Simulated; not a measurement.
# O6Ba2B2Ca, a composed functional: a self-consistent calculation at fixed positions

Program: an electronic-structure code (development build), plane waves with its own PAW datasets. The cell matches entry 1510656 of the Crystallography Open Database, at 1.000 times its volume per atom.

## Input

Lengths are in Å, energies in eV and positions fractional. Keys for the starting density, mixing and convergence are left out.

```yaml
crystal:
  lattice:
    - [0.0, 5.431446, 0.0]
    - [4.817509, -2.715723, 0.0]
    - [-1.562711, 2.715723, -5.781051]
  atoms:
    - { symbol: O, position: [0.278, 0.378, 0.822] }
    - { symbol: O, position: [0.722, 0.622, 0.178] }
    - { symbol: Ba, position: [0.21117, 0.73919, 0.31685] }
    - { symbol: Ba, position: [0.78883, 0.26081, 0.68315] }
    - { symbol: O, position: [0.297, 0.7617, 0.7257] }
    - { symbol: O, position: [0.261, 0.2383, 0.2743] }
    - { symbol: O, position: [0.703, 0.2383, 0.2743] }
    - { symbol: O, position: [0.739, 0.7617, 0.7257] }
    - { symbol: B, position: [0.437, 0.626, 0.752] }
    - { symbol: B, position: [0.563, 0.374, 0.248] }
    - { symbol: Ca, position: [0.0, 0.0, 0.0] }
kpoints:
  mp_grid: { grid: [4, 4, 3], shift: [0.0, 0.5, 0.5] }
magnetization:
  spin_polarized: false
scf:
  occupations: { method: gaussian, width: 0.1503 }
  lower_state_search: "off"
hamiltonian:
  pseudopotentials: { kind: paw }
  xc: { exchange: r2scan, correlation: pbe }
basis:
  ecutwfc: 500
```

## Result

- Free energy: -17493.0535 eV per cell, -1590.2776 eV per atom (its zero depends on the PAW datasets)
- Energy extrapolated to zero smearing: -17493.0535 eV per cell
- Valence electrons: 72
- k-points at the start of the run: 24
- Spin: not polarised

Electrons near each atom are the smooth valence density's integral over a sphere (radii in Å: O 0.95, Ba 1.40, B 1.15, Ca 1.40). The spheres may overlap, only waves up to 11 Å⁻¹ are summed, and the values aren't ionic charges.

| Atom | Electrons |
|---|---|
| O 1 | 5.91 |
| O 2 | 5.91 |
| Ba 3 | 7.38 |
| Ba 4 | 7.38 |
| O 5 | 5.91 |
| O 6 | 5.91 |
| O 7 | 5.91 |
| O 8 | 5.91 |
| B 9 | 5.27 |
| B 10 | 5.27 |
| Ca 11 | 8.64 |

Long-wave Fourier components of the smooth valence density, as its integral over the cell times exp(-iG·r), in electrons:

| h k l | d, Å | Re | Im |
|---|---|---|---|
| 0 0 1 | 5.781 | 3.92 | 0.00 |
| 0 1 0 | 4.651 | -2.40 | 0.00 |
| 1 0 0 | 4.560 | 1.02 | 0.00 |
| 1 -1 1 | 4.560 | 1.02 | 0.00 |
| 0 1 -1 | 4.198 | 10.6 | 0.00 |
| 1 0 1 | 4.160 | 6.45 | 0.00 |
| 1 -1 0 | 4.160 | 6.45 | 0.00 |
| 0 1 1 | 3.235 | -4.79 | 0.00 |
| 1 0 -1 | 3.191 | 2.76 | 0.00 |
| 1 -1 2 | 3.191 | 2.76 | 0.00 |
| 0 0 2 | 2.890 | -23.8 | 0.00 |
| 0 1 -2 | 2.805 | 4.16 | 0.00 |
| 1 0 2 | 2.802 | 21.6 | 0.00 |
| 1 -1 -1 | 2.802 | 21.6 | 0.00 |

This state isn't known to be the ground state.
